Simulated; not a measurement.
# DyGe, r2SCAN: a self-consistent calculation at fixed positions

Program: an electronic-structure code (development build), plane waves with its own PAW datasets. The cell is a known structure type with other elements put in, at an estimated volume. It was generated, and needn't be a real material.

## Input

Lengths are in Å, energies in eV and positions fractional. Keys for the starting density, mixing and convergence are left out.

```yaml
crystal:
  lattice:
    - [0.0, 2.706158, 2.706158]
    - [2.706158, 0.0, 2.706158]
    - [2.706158, 2.706158, 0.0]
  atoms:
    - { symbol: Dy, position: [0.5, 0.5, 0.5] }
    - { symbol: Ge, position: [0.0, 0.0, 0.0] }
kpoints:
  mp_grid: { grid: [6, 6, 6], shift: [0.0, 0.0, 0.0] }
magnetization:
  spin_polarized: false
scf:
  occupations: { method: fermi_dirac }
  lower_state_search: standard
hamiltonian:
  pseudopotentials: { kind: paw }
  xc: r2scan
basis:
  ecutwfc: 500
```

## Result

- Free energy: -14916.8754 eV per cell, -7458.4377 eV per atom (its zero depends on the PAW datasets)
- Energy extrapolated to zero smearing: -14916.7549 eV per cell
- Valence electrons: 34
- k-points at the start of the run: 112 (the crystal's symmetry wasn't imposed)
- Spin: not polarised

Electrons near each atom are the smooth valence density's integral over a sphere (radii in Å: Dy 1.40, Ge 1.40). The spheres may overlap, only waves up to 11 Å⁻¹ are summed, and the values aren't ionic charges.

| Atom | Electrons |
|---|---|
| Dy 1 | 18.17 |
| Ge 2 | 13.37 |

Long-wave Fourier components of the smooth valence density, as the integral over the cell of the density times exp(-iG·r), in electrons:

| h k l | d, Å | Re | Im |
|---|---|---|---|
| 0 0 1 | 3.125 | -2.98 | 0.00 |
| 0 1 0 | 3.125 | -2.99 | 0.00 |
| 1 0 0 | 3.125 | -2.98 | 0.00 |
| 1 1 1 | 3.125 | -2.98 | 0.00 |
| 0 1 1 | 2.706 | 20.7 | 0.00 |
| 1 0 1 | 2.706 | 20.7 | 0.00 |
| 1 1 0 | 2.706 | 20.7 | 0.00 |
| 0 1 -1 | 1.913 | 15.1 | 0.00 |
| 1 0 -1 | 1.913 | 15.1 | 0.00 |
| 1 1 2 | 1.913 | 15.1 | 0.00 |
| 1 -1 0 | 1.913 | 15.1 | 0.00 |
| 1 2 1 | 1.913 | 15.1 | 0.00 |
| 2 1 1 | 1.913 | 15.1 | 0.00 |
| 0 1 2 | 1.632 | -0.31 | 0.00 |

This state isn't known to be the ground state. Spin polarisation was switched off, and a magnetic state may lie much lower.
